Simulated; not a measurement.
# Mg4Pt2Si2, r2SCAN: a self-consistent calculation at fixed positions

Program: an electronic-structure code (development build), plane waves with its own PAW datasets. The cell is a crystal's, with a point defect. It was generated, and needn't be a real material.

## Input

Lengths are in Å, energies in eV and positions fractional. Keys for the starting density, mixing and convergence are left out.

```yaml
crystal:
  lattice:
    - [2.065985, 3.651906, 0.06273]
    - [-2.22674, 3.744718, 0.063176]
    - [-0.000894, 0.145964, 8.614684]
  atoms:
    - { symbol: Mg, position: [0.365961, 0.329814, 0.573458] }
    - { symbol: Mg, position: [0.674002, 0.703668, 0.08099] }
    - { symbol: Mg, position: [0.369541, 0.314869, 0.935954] }
    - { symbol: Mg, position: [0.697995, 0.633912, 0.417803] }
    - { symbol: Pt, position: [0.352741, 0.32167, 0.255934] }
    - { symbol: Si, position: [0.670196, 0.689252, 0.738329] }
    - { symbol: Si, position: [0.004958, 0.98898, 0.260848] }
    - { symbol: Pt, position: [0.000757, 0.006947, 0.75164] }
kpoints:
  mp_grid: { grid: [5, 5, 2], shift: [0.0, 0.5, 0.5] }
magnetization:
  spin_polarized: false
scf:
  occupations: { method: fermi_dirac }
  lower_state_search: "off"
hamiltonian:
  pseudopotentials: { kind: paw }
  xc: r2scan
basis:
  ecutwfc: 500
```

## Result

- Free energy: -34061.4243 eV per cell, -4257.6780 eV per atom (its zero depends on the PAW datasets)
- Energy extrapolated to zero smearing: -34061.3901 eV per cell
- Valence electrons: 84
- k-points at the start of the run: 25
- Spin: not polarised

Electrons near each atom are the smooth valence density's integral over a sphere (radii in Å: Mg 1.40, Pt 1.40, Si 1.40). The spheres may overlap, only waves up to 11 Å⁻¹ are summed, and the values aren't ionic charges.

| Atom | Electrons |
|---|---|
| Mg 1 | 9.08 |
| Mg 2 | 9.04 |
| Mg 3 | 9.04 |
| Mg 4 | 9.13 |
| Pt 5 | 17.28 |
| Si 6 | 3.59 |
| Si 7 | 3.51 |
| Pt 8 | 17.17 |

Long-wave Fourier components of the smooth valence density, as the integral over the cell of the density times exp(-iG·r), in electrons:

| h k l | d, Å | Re | Im |
|---|---|---|---|
| 0 0 1 | 8.611 | -0.68 | -1.32 |
| 0 0 2 | 4.306 | -13.3 | 0.74 |
| 0 1 0 | 3.782 | -5.74 | -11.2 |
| 1 1 0 | 3.694 | -7.43 | 11.8 |
| 1 0 0 | 3.642 | -10.4 | -6.05 |
| 0 1 1 | 3.484 | 3.36 | 17.6 |
| 0 1 -1 | 3.442 | 3.11 | -15.0 |
| 1 1 1 | 3.438 | -0.63 | 18.4 |
| 1 0 1 | 3.375 | -0.37 | 15.7 |
| 1 1 -1 | 3.354 | -2.57 | -16.5 |
| 1 0 -1 | 3.333 | -1.29 | -15.9 |
| 0 0 3 | 2.870 | 2.57 | -0.62 |
| 0 1 2 | 2.865 | -11.9 | 5.32 |
| 1 1 2 | 2.852 | -12.6 | -4.05 |

This state isn't known to be the ground state.
